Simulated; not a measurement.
# HgCu2I4, r2SCAN with spin-orbit coupling: a self-consistent calculation at fixed positions

Program: an electronic-structure code (development build), plane waves with its own PAW datasets. The cell matches entry 1010460 of the Crystallography Open Database, at 1.046 times its volume per atom.

## Input

Lengths are in Å, energies in eV and positions fractional. Keys for the starting density, mixing and convergence are left out.

```yaml
crystal:
  lattice:
    - [6.171559, 0.0, 0.0]
    - [0.0, 6.171559, 0.0]
    - [0.0, 0.0, 6.227388]
  atoms:
    - { symbol: Hg, position: [0.0, 0.0, 0.0] }
    - { symbol: Cu, position: [0.0, 0.5, 0.5] }
    - { symbol: Cu, position: [0.5, 0.0, 0.5] }
    - { symbol: I, position: [0.255, 0.255, 0.275] }
    - { symbol: I, position: [0.255, 0.745, 0.725] }
    - { symbol: I, position: [0.745, 0.745, 0.275] }
    - { symbol: I, position: [0.745, 0.255, 0.725] }
kpoints:
  mp_grid: { grid: [3, 3, 3], shift: [0.5, 0.5, 0.5] }
magnetization:
  noncollinear: true
  spin_orbit: true
scf:
  occupations: { method: fermi_dirac, width: 0.0108 }
hamiltonian:
  pseudopotentials: { kind: paw_fr }
  xc: r2scan
basis:
  ecutwfc: 500
```

## Result

- Free energy: -57127.9068 eV per cell, -8161.1295 eV per atom (its zero depends on the PAW datasets)
- Energy extrapolated to zero smearing: -57127.9068 eV per cell
- Valence electrons: 126
- k-points at the start of the run: 6
- Spin: spinor wavefunctions, with every site's spin moment under 0.01 μB

Electrons near each atom are the smooth valence density's integral over a sphere (radii in Å: Hg 1.40, Cu 1.40, I 1.40). The spheres may overlap, only waves up to 11 Å⁻¹ are summed, and the values aren't ionic charges.

| Atom | Electrons |
|---|---|
| Hg 1 | 18.60 |
| Cu 2 | 18.52 |
| Cu 3 | 18.52 |
| I 4 | 15.13 |
| I 5 | 15.13 |
| I 6 | 15.13 |
| I 7 | 15.13 |

Long-wave Fourier components of the smooth valence density, as the integral over the cell of the density times exp(-iG·r), in electrons:

| h k l | d, Å | Re | Im |
|---|---|---|---|
| 0 0 1 | 6.227 | -27.0 | 0.00 |
| 0 1 0 | 6.172 | 15.7 | 0.00 |
| 1 0 0 | 6.172 | 15.7 | 0.00 |
| 0 1 1 | 4.384 | 15.8 | 0.00 |
| 0 1 -1 | 4.384 | 15.8 | 0.00 |
| 1 0 1 | 4.384 | 15.8 | 0.00 |
| 1 0 -1 | 4.384 | 15.8 | 0.00 |
| 1 1 0 | 4.364 | -17.3 | 0.00 |
| 1 -1 0 | 4.364 | -17.3 | 0.00 |
| 1 1 1 | 3.574 | 45.4 | 45.5 |
| 1 1 -1 | 3.574 | 45.4 | -45.5 |
| 1 -1 1 | 3.574 | 45.4 | -45.5 |
| 1 -1 -1 | 3.574 | 45.4 | 45.5 |
| 0 0 2 | 3.114 | 2.92 | 0.00 |

This state isn't known to be the ground state.
